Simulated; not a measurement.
# CH4, r2SCAN: a self-consistent calculation at fixed positions

Program: an electronic-structure code (development build), plane waves with its own PAW datasets. The system is an isolated atom, molecule or cluster in a periodic box.

## Input

Lengths are in Å, energies in eV and positions fractional. Keys for the starting density, mixing and convergence are left out.

```yaml
crystal:
  lattice:
    - [13.307604, 0.0, 0.0]
    - [0.0, 13.589656, 0.0]
    - [0.0, 0.0, 13.529308]
  atoms:
    - { symbol: C, position: [0.515414282, 0.493272458, 0.511133737] }
    - { symbol: H, position: [0.535823732, 0.563343984, 0.561396251] }
    - { symbol: H, position: [0.549717539, 0.501063699, 0.438603749] }
    - { symbol: H, position: [0.445910847, 0.484479216, 0.517238123] }
    - { symbol: H, position: [0.554089153, 0.436656016, 0.550001564] }
kpoints:
  mp_grid: { grid: [1, 1, 1], shift: [0.0, 0.0, 0.0] }
magnetization:
  spin_polarized: false
scf:
  occupations: { method: gaussian, width: 0.0112 }
  lower_state_search: "off"
hamiltonian:
  pseudopotentials: { kind: paw }
  xc: r2scan
basis:
  ecutwfc: 500
```

## Result

- Free energy: -315.9270 eV per cell, -63.1854 eV per atom (its zero depends on the PAW datasets)
- Energy extrapolated to zero smearing: -315.9270 eV per cell
- Valence electrons: 8
- k-points at the start of the run: 1
- Spin: not polarised

Electrons near each atom are the smooth valence density's integral over a sphere (radii in Å: C 1.06, H 0.66). The spheres may overlap, only waves up to 11 Å⁻¹ are summed, and the values aren't ionic charges.

| Atom | Electrons |
|---|---|
| C 1 | 4.70 |
| H 2 | 0.76 |
| H 3 | 0.87 |
| H 4 | 1.10 |
| H 5 | 0.91 |

Long-wave Fourier components of the smooth valence density, as its integral over the cell times exp(-iG·r), in electrons:

| h k l | d, Å | Re | Im |
|---|---|---|---|
| 0 1 0 | 13.590 | -7.65 | -0.24 |
| 0 0 1 | 13.529 | -7.62 | 0.68 |
| 1 0 0 | 13.308 | -7.61 | 0.90 |
| 0 1 1 | 9.588 | 7.29 | -0.37 |
| 0 1 -1 | 9.588 | 7.29 | 0.86 |
| 1 1 0 | 9.508 | 7.31 | -0.61 |
| 1 -1 0 | 9.508 | 7.26 | -1.06 |
| 1 0 1 | 9.487 | 7.18 | -1.47 |
| 1 0 -1 | 9.487 | 7.31 | -0.18 |
| 1 1 1 | 7.779 | -6.91 | 1.14 |
| 1 1 -1 | 7.779 | -7.02 | -0.05 |
| 1 -1 1 | 7.779 | -6.87 | 1.58 |
| 1 -1 -1 | 7.779 | -6.97 | 0.42 |
| 0 2 0 | 6.795 | 6.71 | 0.46 |

This state isn't known to be the ground state.
